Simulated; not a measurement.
# Ga2Te4Si2, r2SCAN: a self-consistent calculation at fixed positions

Program: an electronic-structure code (development build), plane waves with its own PAW datasets. The cell is a known structure type with other elements put in, at an estimated volume, with no exact symmetry. It was generated, and needn't be a real material.

## Input

Lengths are in Å, energies in eV and positions fractional. Keys for the starting density, mixing and convergence are left out.

```yaml
crystal:
  lattice:
    - [0.00250155, -0.14015555, 6.65342485]
    - [4.07754061, -4.16388942, 3.41429106]
    - [3.98780218, 4.07665154, -3.41121975]
  atoms:
    - { symbol: Ga, position: [0.728233, 0.477783, 0.48129] }
    - { symbol: Ga, position: [0.265055, 0.506492, 0.517578] }
    - { symbol: Te, position: [0.666662, 0.503444, 0.832448] }
    - { symbol: Te, position: [0.158719, 0.178794, 0.506756] }
    - { symbol: Te, position: [0.293754, 0.502967, 0.133678] }
    - { symbol: Te, position: [0.850393, 0.797989, 0.512225] }
    - { symbol: Si, position: [0.308502, 0.965256, 0.035269] }
    - { symbol: Si, position: [0.749594, 0.988161, 0.957748] }
kpoints:
  mp_grid: { grid: [4, 3, 3], shift: [0.0, 0.0, 0.5] }
magnetization:
  spin_polarized: false
scf:
  occupations: { method: fermi_dirac }
  lower_state_search: "off"
hamiltonian:
  pseudopotentials: { kind: paw }
  xc: r2scan
basis:
  ecutwfc: 500
```

## Result

- Free energy: -36834.5383 eV per cell, -4604.3173 eV per atom (its zero depends on the PAW datasets)
- Energy extrapolated to zero smearing: -36834.4780 eV per cell
- Valence electrons: 98
- k-points at the start of the run: 19
- Spin: not polarised

Electrons near each atom are the smooth valence density's integral over a sphere (radii in Å: Ga 1.40, Te 1.40, Si 1.40). The spheres may overlap, only waves up to 11 Å⁻¹ are summed, and the values aren't ionic charges.

| Atom | Electrons |
|---|---|
| Ga 1 | 12.34 |
| Ga 2 | 12.42 |
| Te 3 | 14.26 |
| Te 4 | 14.20 |
| Te 5 | 14.14 |
| Te 6 | 14.23 |
| Si 7 | 2.59 |
| Si 8 | 2.59 |

Long-wave Fourier components of the smooth valence density, as its integral over the cell times exp(-iG·r), in electrons:

| h k l | d, Å | Re | Im |
|---|---|---|---|
| 0 1 0 | 5.775 | -34.6 | 0.90 |
| 0 0 1 | 5.652 | -28.7 | 3.29 |
| 1 1 -1 | 5.248 | -0.10 | 1.44 |
| 1 1 0 | 5.130 | -0.54 | 0.73 |
| 1 0 -1 | 5.130 | -0.52 | -0.23 |
| 1 0 0 | 5.034 | 1.22 | -1.57 |
| 0 1 -1 | 4.047 | 2.71 | 2.01 |
| 0 1 1 | 4.032 | 1.46 | 0.37 |
| 2 1 -1 | 3.325 | 19.7 | 2.97 |
| 1 2 -1 | 3.251 | 33.5 | 3.64 |
| 1 2 0 | 3.219 | -32.5 | -3.55 |
| 1 1 -2 | 3.207 | -30.8 | 0.15 |
| 1 0 -2 | 3.176 | 32.8 | -0.88 |
| 1 -1 -1 | 3.168 | -27.8 | 0.35 |

This state isn't known to be the ground state.
